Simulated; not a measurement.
# Pd8Si8Lu4B, r2SCAN: a self-consistent calculation at fixed positions

Program: an electronic-structure code (development build), plane waves with its own PAW datasets. The cell is a crystal's, with a point defect. It was generated, and needn't be a real material.

## Input

Lengths are in Å, energies in eV and positions fractional. Keys for the starting density, mixing and convergence are left out.

```yaml
crystal:
  lattice:
    - [-2.025156, 2.025351, 4.943662]
    - [6.152068, 2.074775, 4.954944]
    - [2.07458, 6.064611, -4.918395]
  atoms:
    - { symbol: Pd, position: [0.990916, 0.132456, 0.628887] }
    - { symbol: Pd, position: [0.509144, 0.626853, 0.632639] }
    - { symbol: Pd, position: [0.531099, 0.122734, 0.123671] }
    - { symbol: Pd, position: [0.007297, 0.637039, 0.120173] }
    - { symbol: Pd, position: [0.990265, 0.369012, 0.878563] }
    - { symbol: Pd, position: [0.485543, 0.889346, 0.869002] }
    - { symbol: Pd, position: [0.507957, 0.362948, 0.37115] }
    - { symbol: Pd, position: [0.021799, 0.869571, 0.372966] }
    - { symbol: Si, position: [0.848477, 0.184044, 0.30589] }
    - { symbol: Si, position: [0.376472, 0.689983, 0.327521] }
    - { symbol: Si, position: [0.399734, 0.197255, 0.826354] }
    - { symbol: Si, position: [0.868014, 0.687366, 0.792279] }
    - { symbol: Si, position: [0.115662, 0.312458, 0.188844] }
    - { symbol: Si, position: [0.621652, 0.808835, 0.187566] }
    - { symbol: Si, position: [0.619604, 0.315621, 0.696204] }
    - { symbol: Si, position: [0.142747, 0.80686, 0.697627] }
    - { symbol: Lu, position: [0.992729, 0.005196, 0.992217] }
    - { symbol: Lu, position: [0.502261, 0.510445, 0.012348] }
    - { symbol: Lu, position: [0.50205, 0.010733, 0.504324] }
    - { symbol: Lu, position: [0.988768, 0.51608, 0.511999] }
    - { symbol: B, position: [0.103417, 0.084934, 0.259305] }
kpoints:
  mp_grid: { grid: [4, 3, 3], shift: [0.0, 0.5, 0.0] }
magnetization:
  spin_polarized: false
scf:
  occupations: { method: fermi_dirac }
  lower_state_search: "off"
hamiltonian:
  pseudopotentials: { kind: paw }
  xc: r2scan
basis:
  ecutwfc: 500
```

## Result

- Free energy: -120141.8792 eV per cell, -5721.0419 eV per atom (its zero depends on the PAW datasets)
- Energy extrapolated to zero smearing: -120141.7490 eV per cell
- Valence electrons: 279
- k-points at the start of the run: 19
- Spin: not polarised

Electrons near each atom are the smooth valence density's integral over a sphere (radii in Å: Pd 1.40, Si 1.40, Lu 1.40, B 1.15). The spheres may overlap, only waves up to 11 Å⁻¹ are summed, and the values aren't ionic charges.

| Atom | Electrons |
|---|---|
| Pd 1 | 17.67 |
| Pd 2 | 17.90 |
| Pd 3 | 17.90 |
| Pd 4 | 17.66 |
| Pd 5 | 17.76 |
| Pd 6 | 17.75 |
| Pd 7 | 17.76 |
| Pd 8 | 17.86 |
| Si 9 | 5.04 |
| Si 10 | 4.01 |
| Si 11 | 3.94 |
| Si 12 | 3.87 |
| Si 13 | 3.91 |
| Si 14 | 3.71 |
| Si 15 | 3.95 |
| Si 16 | 3.88 |
| Lu 17 | 22.99 |
| Lu 18 | 22.80 |
| Lu 19 | 22.90 |
| Lu 20 | 22.80 |
| B 21 | 3.67 |

Long-wave Fourier components of the smooth valence density, as the integral over the cell of the density times exp(-iG·r), in electrons:

| h k l | d, Å | Re | Im |
|---|---|---|---|
| 0 1 0 | 7.563 | 4.79 | -1.14 |
| 0 0 1 | 7.470 | 1.47 | 0.33 |
| 0 1 1 | 5.786 | 0.08 | -1.76 |
| 1 1 0 | 5.123 | 6.24 | -0.36 |
| 1 0 -1 | 5.123 | 2.50 | -0.30 |
| 1 0 0 | 4.953 | 1.14 | 4.38 |
| 0 1 -1 | 4.942 | 1.49 | 0.25 |
| 1 1 -1 | 4.940 | -33.2 | 5.41 |
| 0 2 0 | 3.781 | 62.0 | -12.3 |
| 1 -1 -1 | 3.774 | 67.0 | 11.0 |
| 1 2 0 | 3.769 | 0.55 | 0.63 |
| 1 1 1 | 3.751 | 70.9 | -6.59 |
| 1 0 -2 | 3.745 | -4.39 | 1.17 |
| 0 0 2 | 3.735 | 61.6 | -4.51 |

This state isn't known to be the ground state.
